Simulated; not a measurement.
# PdLi2O2, PBE with spin-orbit coupling: a self-consistent calculation at fixed positions

Program: an electronic-structure code (development build), plane waves with its own PAW datasets. The cell is strained, with displaced atoms. It was generated, and needn't be a real material.

## Input

Lengths are in Å, energies in eV and positions fractional. Keys for the starting density, mixing and convergence are left out.

```yaml
crystal:
  lattice:
    - [0.007864, 2.902703, 0.082214]
    - [3.813926, 0.009887, 0.045403]
    - [1.854117, 1.327047, -4.526083]
  atoms:
    - { symbol: Pd, position: [0.042699, 0.961821, 0.986639] }
    - { symbol: Li, position: [0.278172, 0.208331, 0.492643] }
    - { symbol: Li, position: [0.720084, 0.715851, 0.568138] }
    - { symbol: O, position: [0.604115, 0.164732, 0.717951] }
    - { symbol: O, position: [0.281165, 0.894491, 0.26459] }
kpoints:
  mp_grid: { grid: [6, 5, 4], shift: [0.5, 0.0, 0.0] }
magnetization:
  noncollinear: true
  spin_orbit: true
scf:
  occupations: { method: fermi_dirac, width: 0.0422 }
hamiltonian:
  pseudopotentials: { kind: paw_fr }
  xc: pbe
basis:
  ecutwfc: 420
```

## Result

- Free energy: -8517.5851 eV per cell, -1703.5170 eV per atom (its zero depends on the PAW datasets)
- Energy extrapolated to zero smearing: -8517.5851 eV per cell
- Valence electrons: 36
- k-points at the start of the run: 60
- Spin: spinor wavefunctions, with every site's spin moment under 0.01 μB

Electrons near each atom are the smooth valence density's integral over a sphere (radii in Å: Pd 1.40, Li 1.40, O 0.95). The spheres may overlap, only waves up to 11 Å⁻¹ are summed, and the values aren't ionic charges.

| Atom | Electrons |
|---|---|
| Pd 1 | 18.66 |
| Li 2 | 4.74 |
| Li 3 | 3.62 |
| O 4 | 5.88 |
| O 5 | 5.94 |

Long-wave Fourier components of the smooth valence density, as the integral over the cell of the density times exp(-iG·r), in electrons:

| h k l | d, Å | Re | Im |
|---|---|---|---|
| 0 0 1 | 4.583 | 8.65 | 2.02 |
| 0 1 0 | 3.551 | 19.0 | 1.85 |
| 0 1 1 | 3.491 | 17.2 | 3.23 |
| 1 0 0 | 2.810 | 5.74 | -4.53 |
| 1 0 1 | 2.720 | 4.53 | -4.50 |
| 0 1 -1 | 2.413 | 3.67 | 3.29 |
| 0 1 2 | 2.357 | 3.58 | 3.93 |
| 1 1 1 | 2.313 | 5.31 | -0.94 |
| 1 -1 0 | 2.303 | 4.83 | -8.85 |
| 0 0 2 | 2.292 | 4.78 | -0.30 |
| 1 0 -1 | 2.165 | 15.1 | -0.78 |
| 1 1 0 | 2.116 | 7.01 | -0.58 |
| 1 -1 -1 | 2.083 | 5.46 | -3.29 |
| 1 0 2 | 2.046 | 12.9 | 1.18 |

This state isn't known to be the ground state.
